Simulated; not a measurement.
# F11NaZr2Ag, PBEsol: a self-consistent calculation at fixed positions

Program: an electronic-structure code (development build), plane waves with its own PAW datasets. The cell is a slab in vacuum. It was generated, and needn't be a real material.

## Input

Lengths are in Å, energies in eV and positions fractional. Keys for the starting density, mixing and convergence are left out.

```yaml
crystal:
  lattice:
    - [5.646018, 0.0, 0.0]
    - [-0.913731, -7.576835, 0.0]
    - [0.0, 0.0, 21.60106204]
  atoms:
    - { symbol: F, position: [0.443859, 0.089028, 0.59670665] }
    - { symbol: F, position: [0.045285, 0.457603, 0.54880953] }
    - { symbol: F, position: [0.117063, 0.810866, 0.53847177] }
    - { symbol: F, position: [0.359676, 0.710583, 0.60650083] }
    - { symbol: Na, position: [0.897507, 0.912946, 0.45980328] }
    - { symbol: F, position: [0.424697, 0.418766, 0.44925949] }
    - { symbol: F, position: [0.938805, 0.079804, 0.57672801] }
    - { symbol: F, position: [0.484312, 0.461085, 0.5644452] }
    - { symbol: Zr, position: [0.480766, 0.212938, 0.39349917] }
    - { symbol: Zr, position: [0.321618, 0.597289, 0.51693202] }
    - { symbol: F, position: [0.219708, 0.071831, 0.41993952] }
    - { symbol: F, position: [0.573707, 0.760765, 0.49449007] }
    - { symbol: F, position: [0.132711, 0.644608, 0.4467364] }
    - { symbol: F, position: [0.669453, 0.205167, 0.4601591] }
    - { symbol: Ag, position: [0.754752, 0.248693, 0.56973819] }
kpoints:
  mp_grid: { grid: [3, 3, 1], shift: [0.0, 0.0, 0.0] }
magnetization:
  spin_polarized: false
scf:
  occupations: { method: fermi_dirac }
  lower_state_search: "off"
hamiltonian:
  pseudopotentials: { kind: paw }
  xc: pbesol
efield:
  axis: 3
  dipole_correction: true
basis:
  ecutwfc: 420
```

## Result

- Free energy: -26060.3301 eV per cell, -1737.3553 eV per atom (its zero depends on the PAW datasets)
- Energy extrapolated to zero smearing: -26060.1565 eV per cell
- Valence electrons: 129
- k-points at the start of the run: 5
- Spin: not polarised

Electrons near each atom are the smooth valence density's integral over a sphere (radii in Å: F 0.96, Na 1.40, Zr 1.40, Ag 1.40). The spheres may overlap, only waves up to 11 Å⁻¹ are summed, and the values aren't ionic charges.

| Atom | Electrons |
|---|---|
| F 1 | 6.50 |
| F 2 | 6.75 |
| F 3 | 6.62 |
| F 4 | 6.55 |
| Na 5 | 8.31 |
| F 6 | 6.74 |
| F 7 | 6.69 |
| F 8 | 6.81 |
| Zr 9 | 10.81 |
| Zr 10 | 11.48 |
| F 11 | 6.77 |
| F 12 | 6.80 |
| F 13 | 6.76 |
| F 14 | 6.77 |
| Ag 15 | 18.31 |

Long-wave Fourier components of the smooth valence density, as the integral over the cell of the density times exp(-iG·r), in electrons:

| h k l | d, Å | Re | Im |
|---|---|---|---|
| 0 0 1 | 21.601 | -117 | 8.28 |
| 0 0 2 | 10.800 | 84.6 | -14.8 |
| 0 1 0 | 7.577 | -1.01 | -14.8 |
| 0 0 3 | 7.200 | -43.2 | 17.7 |
| 0 1 1 | 7.150 | 1.32 | 7.98 |
| 0 1 -1 | 7.150 | 3.75 | 14.0 |
| 0 1 2 | 6.203 | -6.31 | 4.24 |
| 0 1 -2 | 6.203 | -6.32 | -6.75 |
| 1 0 0 | 5.605 | -15.0 | -5.86 |
| 1 0 1 | 5.426 | 7.35 | 6.33 |
| 1 0 -1 | 5.426 | 16.1 | 3.07 |
| 0 0 4 | 5.400 | 4.82 | -15.5 |
| 0 1 3 | 5.219 | 14.4 | -18.0 |
| 0 1 -3 | 5.219 | 6.44 | -3.62 |

This state isn't known to be the ground state.
